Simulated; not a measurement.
# Ge2Ag2W2, a composed functional: a self-consistent calculation at fixed positions

Program: an electronic-structure code (development build), plane waves with its own PAW datasets. The cell is a known structure type with other elements put in, then strained and with its atoms displaced. It was generated, and needn't be a real material.

## Input

Lengths are in Å, energies in eV and positions fractional. Keys for the starting density, mixing and convergence are left out.

```yaml
crystal:
  lattice:
    - [2.057191, 3.582381, 0.004261]
    - [-2.109519, 3.612592, 0.003372]
    - [0.00154, 0.007634, 7.239293]
  atoms:
    - { symbol: Ge, position: [0.294923, 0.424543, 0.45675] }
    - { symbol: Ge, position: [0.77805, 0.633444, 0.950926] }
    - { symbol: Ag, position: [0.391951, 0.268625, 0.999438] }
    - { symbol: Ag, position: [0.694247, 0.665379, 0.516684] }
    - { symbol: W, position: [0.903817, 0.007003, 0.273248] }
    - { symbol: W, position: [0.996489, 0.050613, 0.77961] }
kpoints:
  mp_grid: { grid: [5, 5, 3], shift: [0.5, 0.0, 0.0] }
magnetization:
  spin_polarized: false
scf:
  occupations: { method: methfessel_paxton, width: 0.0151 }
  lower_state_search: "off"
hamiltonian:
  pseudopotentials: { kind: paw }
  xc:
    exchange: { pbe: { weight: 1.0, kappa: 1.023, mu: 0.1082 } }
    correlation: pbe
basis:
  ecutwfc: 420
```

## Result

- Free energy: -43915.6237 eV per cell, -7319.2706 eV per atom (its zero depends on the PAW datasets)
- Energy extrapolated to zero smearing: -43915.6237 eV per cell
- Valence electrons: 94
- k-points at the start of the run: 38
- Spin: not polarised

Electrons near each atom are the smooth valence density's integral over a sphere (radii in Å: Ge 1.40, Ag 1.40, W 1.40). The spheres may overlap, only waves up to 11 Å⁻¹ are summed, and the values aren't ionic charges.

| Atom | Electrons |
|---|---|
| Ge 1 | 13.45 |
| Ge 2 | 13.50 |
| Ag 3 | 18.55 |
| Ag 4 | 18.50 |
| W 5 | 12.21 |
| W 6 | 12.20 |

Long-wave Fourier components of the smooth valence density, as its integral over the cell times exp(-iG·r), in electrons:

| h k l | d, Å | Re | Im |
|---|---|---|---|
| 0 0 1 | 7.239 | 0.45 | 2.27 |
| 0 1 0 | 3.628 | -8.35 | -1.95 |
| 0 0 2 | 3.620 | 29.1 | 14.7 |
| 1 1 0 | 3.597 | -11.8 | 8.02 |
| 1 0 0 | 3.583 | -1.04 | 9.84 |
| 0 1 1 | 3.245 | 5.13 | -14.2 |
| 0 1 -1 | 3.243 | 10.1 | -12.6 |
| 1 1 1 | 3.224 | 7.19 | 3.52 |
| 1 1 -1 | 3.219 | -16.3 | 7.86 |
| 1 0 1 | 3.213 | -3.48 | -0.38 |
| 1 0 -1 | 3.209 | 1.76 | -4.75 |
| 0 1 2 | 2.563 | -27.8 | -0.29 |
| 0 1 -2 | 2.562 | -30.1 | 4.68 |
| 1 1 2 | 2.554 | -34.0 | 2.92 |

This state isn't known to be the ground state.
